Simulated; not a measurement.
# Zn4Zr2, PBE: a self-consistent calculation at fixed positions

Program: an electronic-structure code (development build), plane waves with its own PAW datasets. The cell is a crystal's, with a point defect. It was generated, and needn't be a real material.

## Input

Lengths are in Å, energies in eV and positions fractional. Keys for the starting density, mixing and convergence are left out.

```yaml
crystal:
  lattice:
    - [-0.116018, 3.622614, 3.769177]
    - [3.714303, -0.003228, 3.656387]
    - [3.654399, 3.449921, 0.056676]
  atoms:
    - { symbol: Zn, position: [0.040384, 0.965401, 0.041949] }
    - { symbol: Zr, position: [0.184451, 0.30506, 0.185747] }
    - { symbol: Zr, position: [0.641646, 0.60559, 0.580042] }
    - { symbol: Zn, position: [0.09815, 0.607074, 0.686674] }
    - { symbol: Zn, position: [0.625491, 0.675967, 0.073257] }
    - { symbol: Zn, position: [0.64292, 0.129122, 0.631299] }
kpoints:
  mp_grid: { grid: [4, 4, 5], shift: [0.5, 0.0, 0.5] }
magnetization:
  spin_polarized: false
scf:
  occupations: { method: fermi_dirac }
  lower_state_search: "off"
hamiltonian:
  pseudopotentials: { kind: paw }
  xc: pbe
basis:
  ecutwfc: 420
```

## Result

- Free energy: -21640.5005 eV per cell, -3606.7501 eV per atom (its zero depends on the PAW datasets)
- Energy extrapolated to zero smearing: -21640.4195 eV per cell
- Valence electrons: 72
- k-points at the start of the run: 40
- Spin: not polarised

Electrons near each atom are the smooth valence density's integral over a sphere (radii in Å: Zn 1.40, Zr 1.40). The spheres may overlap, only waves up to 11 Å⁻¹ are summed, and the values aren't ionic charges.

| Atom | Electrons |
|---|---|
| Zn 1 | 11.28 |
| Zr 2 | 10.31 |
| Zr 3 | 10.48 |
| Zn 4 | 11.87 |
| Zn 5 | 11.88 |
| Zn 6 | 11.77 |

Long-wave Fourier components of the smooth valence density, as the integral over the cell of the density times exp(-iG·r), in electrons:

| h k l | d, Å | Re | Im |
|---|---|---|---|
| 1 0 0 | 4.373 | 2.62 | 5.52 |
| 0 1 0 | 4.195 | -4.98 | 7.34 |
| 1 1 1 | 4.193 | -13.3 | -7.14 |
| 0 0 1 | 4.100 | 3.89 | 5.86 |
| 0 1 1 | 3.739 | 2.97 | 2.03 |
| 1 1 0 | 3.681 | -2.11 | 1.19 |
| 1 0 1 | 3.532 | 2.20 | -8.19 |
| 1 0 -1 | 2.641 | 11.2 | -3.96 |
| 1 -1 0 | 2.631 | 7.27 | 1.44 |
| 2 1 1 | 2.610 | 12.4 | -3.90 |
| 1 2 1 | 2.606 | 15.7 | -2.82 |
| 1 1 2 | 2.508 | 12.3 | -10.6 |
| 0 1 -1 | 2.491 | 7.69 | 7.64 |
| 1 -1 -1 | 2.289 | 14.2 | 17.5 |

This state isn't known to be the ground state.
